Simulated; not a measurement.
# Pd2Ce2Si2, a composed functional: a self-consistent calculation at fixed positions

Program: an electronic-structure code (development build), plane waves with its own PAW datasets. The cell is a known structure type with other elements put in, at an estimated volume. It was generated, and needn't be a real material.

## Input

Lengths are in Å, energies in eV and positions fractional. Keys for the starting density, mixing and convergence are left out.

```yaml
crystal:
  lattice:
    - [4.184778, 0.0, 0.0]
    - [0.0, 4.184778, 0.0]
    - [0.0, 0.0, 6.873924]
  atoms:
    - { symbol: Pd, position: [0.75, 0.25, 0.0] }
    - { symbol: Pd, position: [0.25, 0.75, 0.0] }
    - { symbol: Ce, position: [0.25, 0.25, 0.676] }
    - { symbol: Ce, position: [0.75, 0.75, 0.324] }
    - { symbol: Si, position: [0.25, 0.25, 0.173] }
    - { symbol: Si, position: [0.75, 0.75, 0.827] }
kpoints:
  mp_grid: { grid: [4, 4, 3], shift: [0.0, 0.0, 0.0] }
magnetization:
  spin_polarized: false
scf:
  occupations: { method: fermi_dirac }
  lower_state_search: "off"
hamiltonian:
  pseudopotentials: { kind: paw }
  xc: { exchange: { slater: 0.14, rpbe: 0.86 }, correlation: lyp }
basis:
  ecutwfc: 420
```

## Result

- Free energy: -28260.4289 eV per cell, -4710.0715 eV per atom (its zero depends on the PAW datasets)
- Energy extrapolated to zero smearing: -28260.1790 eV per cell
- Valence electrons: 68
- k-points at the start of the run: 12
- Spin: not polarised

Electrons near each atom are the smooth valence density's integral over a sphere (radii in Å: Pd 1.40, Ce 1.40, Si 1.40). The spheres may overlap, only waves up to 11 Å⁻¹ are summed, and the values aren't ionic charges.

| Atom | Electrons |
|---|---|
| Pd 1 | 17.77 |
| Pd 2 | 17.77 |
| Ce 3 | 9.39 |
| Ce 4 | 9.39 |
| Si 5 | 3.76 |
| Si 6 | 3.76 |

Long-wave Fourier components of the smooth valence density, as its integral over the cell times exp(-iG·r), in electrons:

| h k l | d, Å | Re | Im |
|---|---|---|---|
| 0 0 1 | 6.874 | 27.1 | 0.00 |
| 0 1 1 | 3.575 | 7.59 | 0.00 |
| 0 1 -1 | 3.575 | -7.59 | 0.00 |
| 1 0 1 | 3.575 | 7.59 | 0.00 |
| 1 0 -1 | 3.575 | -7.59 | 0.00 |
| 0 0 2 | 3.437 | 16.8 | 0.00 |
| 1 1 0 | 2.959 | 12.1 | 0.00 |
| 1 -1 0 | 2.959 | -12.1 | 0.00 |
| 1 1 1 | 2.718 | 24.2 | 0.00 |
| 1 1 -1 | 2.718 | 24.2 | 0.00 |
| 1 -1 1 | 2.718 | -24.2 | 0.00 |
| 1 -1 -1 | 2.718 | -24.2 | 0.00 |
| 0 1 2 | 2.656 | -6.88 | 0.00 |
| 0 1 -2 | 2.656 | 6.88 | 0.00 |

This state isn't known to be the ground state.
